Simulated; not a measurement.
# RbDyCs2F6, PBE: a self-consistent calculation at fixed positions

Program: an electronic-structure code (development build), plane waves with its own PAW datasets. The cell is strained, with displaced atoms. It was generated, and needn't be a real material.

## Input

Lengths are in Å, energies in eV and positions fractional. Keys for the starting density, mixing and convergence are left out.

```yaml
crystal:
  lattice:
    - [0.039687, 4.684658, 4.727248]
    - [4.762244, 0.006772, 4.760163]
    - [4.713714, 4.669042, 0.055302]
  atoms:
    - { symbol: Rb, position: [0.497359, 0.50234, 0.499596] }
    - { symbol: Dy, position: [0.002935, 0.991729, 0.993477] }
    - { symbol: Cs, position: [0.249952, 0.257705, 0.248285] }
    - { symbol: Cs, position: [0.752781, 0.737371, 0.75781] }
    - { symbol: F, position: [0.772337, 0.228313, 0.222817] }
    - { symbol: F, position: [0.228008, 0.783171, 0.22174] }
    - { symbol: F, position: [0.229788, 0.780116, 0.774476] }
    - { symbol: F, position: [0.776477, 0.213389, 0.769795] }
    - { symbol: F, position: [0.219645, 0.227994, 0.773303] }
    - { symbol: F, position: [0.775131, 0.772897, 0.23246] }
kpoints:
  mp_grid: { grid: [4, 4, 4], shift: [0.5, 0.0, 0.5] }
magnetization:
  spin_polarized: false
scf:
  occupations: { method: fermi_dirac }
  lower_state_search: "off"
hamiltonian:
  pseudopotentials: { kind: paw }
  xc: pbe
basis:
  ecutwfc: 420
```

## Result

- Free energy: -30075.2136 eV per cell, -3007.5214 eV per atom (its zero depends on the PAW datasets)
- Energy extrapolated to zero smearing: -30074.7948 eV per cell
- Valence electrons: 89
- k-points at the start of the run: 32
- Spin: not polarised

Electrons near each atom are the smooth valence density's integral over a sphere (radii in Å: Rb 1.40, Dy 1.40, Cs 1.40, F 0.96). The spheres may overlap, only waves up to 11 Å⁻¹ are summed, and the values aren't ionic charges.

| Atom | Electrons |
|---|---|
| Rb 1 | 7.56 |
| Dy 2 | 18.31 |
| Cs 3 | 6.68 |
| Cs 4 | 6.68 |
| F 5 | 6.71 |
| F 6 | 6.72 |
| F 7 | 6.75 |
| F 8 | 6.73 |
| F 9 | 6.72 |
| F 10 | 6.73 |

Long-wave Fourier components of the smooth valence density, as its integral over the cell times exp(-iG·r), in electrons:

| h k l | d, Å | Re | Im |
|---|---|---|---|
| 1 1 1 | 5.469 | 16.3 | 1.11 |
| 0 1 0 | 5.458 | 16.0 | 0.88 |
| 1 0 0 | 5.408 | 16.1 | -0.40 |
| 0 0 1 | 5.384 | 16.0 | 0.67 |
| 0 1 1 | 4.718 | 24.8 | 1.86 |
| 1 1 0 | 4.715 | 24.9 | -0.18 |
| 1 0 1 | 4.673 | 24.8 | 0.63 |
| 1 2 1 | 3.367 | 15.2 | 2.73 |
| 2 1 1 | 3.327 | 14.9 | 0.10 |
| 1 -1 0 | 3.323 | 15.1 | -0.69 |
| 1 1 2 | 3.317 | 14.7 | 0.70 |
| 0 1 -1 | 3.311 | 14.9 | -0.10 |
| 1 0 -1 | 3.304 | 14.7 | -1.34 |
| 2 2 1 | 2.859 | 5.09 | 1.12 |

This state isn't known to be the ground state.
